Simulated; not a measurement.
# Cd4Sb4Ca2, RPBE: a self-consistent calculation at fixed positions

Program: an electronic-structure code (development build), plane waves with its own PAW datasets. The cell is a slab in vacuum. It was generated, and needn't be a real material.

## Input

Lengths are in Å, energies in eV and positions fractional. Keys for the starting density, mixing and convergence are left out.

```yaml
crystal:
  lattice:
    - [4.672513, 0.0, 0.0]
    - [-0.172357, -7.614541, 0.0]
    - [0.0, 0.0, 19.611136]
  atoms:
    - { symbol: Cd, position: [0.743187, 0.636656, 0.162744] }
    - { symbol: Cd, position: [0.269521, 0.624539, 0.376613] }
    - { symbol: Cd, position: [0.748713, 0.374547, 0.033883] }
    - { symbol: Cd, position: [0.223782, 0.362055, 0.248839] }
    - { symbol: Sb, position: [0.77151, 0.238884, 0.176179] }
    - { symbol: Sb, position: [0.30128, 0.23699, 0.386114] }
    - { symbol: Sb, position: [0.783824, 0.761934, 0.022551] }
    - { symbol: Sb, position: [0.269218, 0.766393, 0.240166] }
    - { symbol: Ca, position: [0.252999, 0.996221, 0.106287] }
    - { symbol: Ca, position: [0.761431, 0.990533, 0.317992] }
kpoints:
  mp_grid: { grid: [4, 3, 1], shift: [0.0, 0.5, 0.0] }
magnetization:
  spin_polarized: false
scf:
  occupations: { method: gaussian, width: 0.0661 }
  lower_state_search: "off"
hamiltonian:
  pseudopotentials: { kind: paw }
  xc: rpbe
basis:
  ecutwfc: 420
```

## Result

- Free energy: -62667.2942 eV per cell, -6266.7294 eV per atom (its zero depends on the PAW datasets)
- Energy extrapolated to zero smearing: -62667.2828 eV per cell
- Valence electrons: 160
- k-points at the start of the run: 7
- Spin: not polarised

Electrons near each atom are the smooth valence density's integral over a sphere (radii in Å: Cd 1.40, Sb 1.40, Ca 1.40). The spheres may overlap, only waves up to 11 Å⁻¹ are summed, and the values aren't ionic charges.

| Atom | Electrons |
|---|---|
| Cd 1 | 18.68 |
| Cd 2 | 18.61 |
| Cd 3 | 18.59 |
| Cd 4 | 18.72 |
| Sb 5 | 13.18 |
| Sb 6 | 13.03 |
| Sb 7 | 13.00 |
| Sb 8 | 13.18 |
| Ca 9 | 8.35 |
| Ca 10 | 8.35 |

Long-wave Fourier components of the smooth valence density, as its integral over the cell times exp(-iG·r), in electrons:

| h k l | d, Å | Re | Im |
|---|---|---|---|
| 0 0 1 | 19.611 | 30.3 | -109 |
| 0 0 2 | 9.806 | -21.0 | -11.1 |
| 0 1 0 | 7.614 | -28.4 | 0.51 |
| 0 1 1 | 7.098 | -6.68 | 21.4 |
| 0 1 -1 | 7.098 | -4.96 | -14.1 |
| 0 0 3 | 6.537 | 16.7 | -13.5 |
| 0 1 2 | 6.014 | 2.48 | 2.68 |
| 0 1 -2 | 6.014 | -0.76 | 0.37 |
| 0 1 3 | 4.960 | -1.64 | 1.74 |
| 0 1 -3 | 4.960 | -2.77 | -0.75 |
| 0 0 4 | 4.903 | 0.36 | 2.58 |
| 1 0 0 | 4.671 | -0.85 | 0.60 |
| 1 0 1 | 4.544 | -8.48 | 52.7 |
| 1 0 -1 | 4.544 | 21.4 | 50.6 |

This state isn't known to be the ground state.
